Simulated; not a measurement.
# Bi2O2Br2, r2SCAN: a self-consistent calculation at fixed positions

Program: an electronic-structure code (development build), plane waves with its own PAW datasets. The cell matches entry 1010421 of the Crystallography Open Database, at 0.987 times its volume per atom.

## Input

Lengths are in Å, energies in eV and positions fractional. Keys for the starting density, mixing and convergence are left out.

```yaml
crystal:
  lattice:
    - [3.903274, 0.0, 0.0]
    - [0.0, 3.903274, 0.0]
    - [0.0, 0.0, 8.075396]
  atoms:
    - { symbol: Bi, position: [0.0, 0.5, 0.153] }
    - { symbol: Bi, position: [0.5, 0.0, 0.847] }
    - { symbol: O, position: [0.0, 0.0, 0.0] }
    - { symbol: O, position: [0.5, 0.5, 0.0] }
    - { symbol: Br, position: [0.0, 0.5, 0.65] }
    - { symbol: Br, position: [0.5, 0.0, 0.35] }
kpoints:
  mp_grid: { grid: [5, 5, 3], shift: [0.5, 0.5, 0.0] }
magnetization:
  spin_polarized: false
scf:
  occupations: { method: fermi_dirac, width: 0.0172 }
  lower_state_search: "off"
hamiltonian:
  pseudopotentials: { kind: paw }
  xc: r2scan
basis:
  ecutwfc: 500
```

## Result

- Free energy: -31547.1937 eV per cell, -5257.8656 eV per atom (its zero depends on the PAW datasets)
- Energy extrapolated to zero smearing: -31547.1937 eV per cell
- Valence electrons: 56
- k-points at the start of the run: 12
- Spin: not polarised

Electrons near each atom are the smooth valence density's integral over a sphere (radii in Å: Bi 1.40, O 0.95, Br 1.40). The spheres may overlap, only waves up to 11 Å⁻¹ are summed, and the values aren't ionic charges.

| Atom | Electrons |
|---|---|
| Bi 1 | 12.60 |
| Bi 2 | 12.60 |
| O 3 | 5.71 |
| O 4 | 5.71 |
| Br 5 | 6.11 |
| Br 6 | 6.11 |

Long-wave Fourier components of the smooth valence density, as its integral over the cell times exp(-iG·r), in electrons:

| h k l | d, Å | Re | Im |
|---|---|---|---|
| 0 0 1 | 8.075 | 19.5 | 0.00 |
| 0 0 2 | 4.038 | 0.66 | 0.00 |
| 0 1 1 | 3.514 | 0.00 | 8.80 |
| 0 1 -1 | 3.514 | 0.00 | -8.80 |
| 1 0 1 | 3.514 | 0.00 | -8.80 |
| 1 0 -1 | 3.514 | 0.00 | 8.80 |
| 0 1 2 | 2.806 | 0.00 | 18.4 |
| 0 1 -2 | 2.806 | 0.00 | -18.4 |
| 1 0 2 | 2.806 | 0.00 | -18.4 |
| 1 0 -2 | 2.806 | 0.00 | 18.4 |
| 1 1 0 | 2.760 | -10.6 | 0.00 |
| 1 -1 0 | 2.760 | -10.6 | 0.00 |
| 0 0 3 | 2.692 | -0.80 | 0.00 |
| 1 1 1 | 2.612 | 3.01 | 0.00 |

This state isn't known to be the ground state.
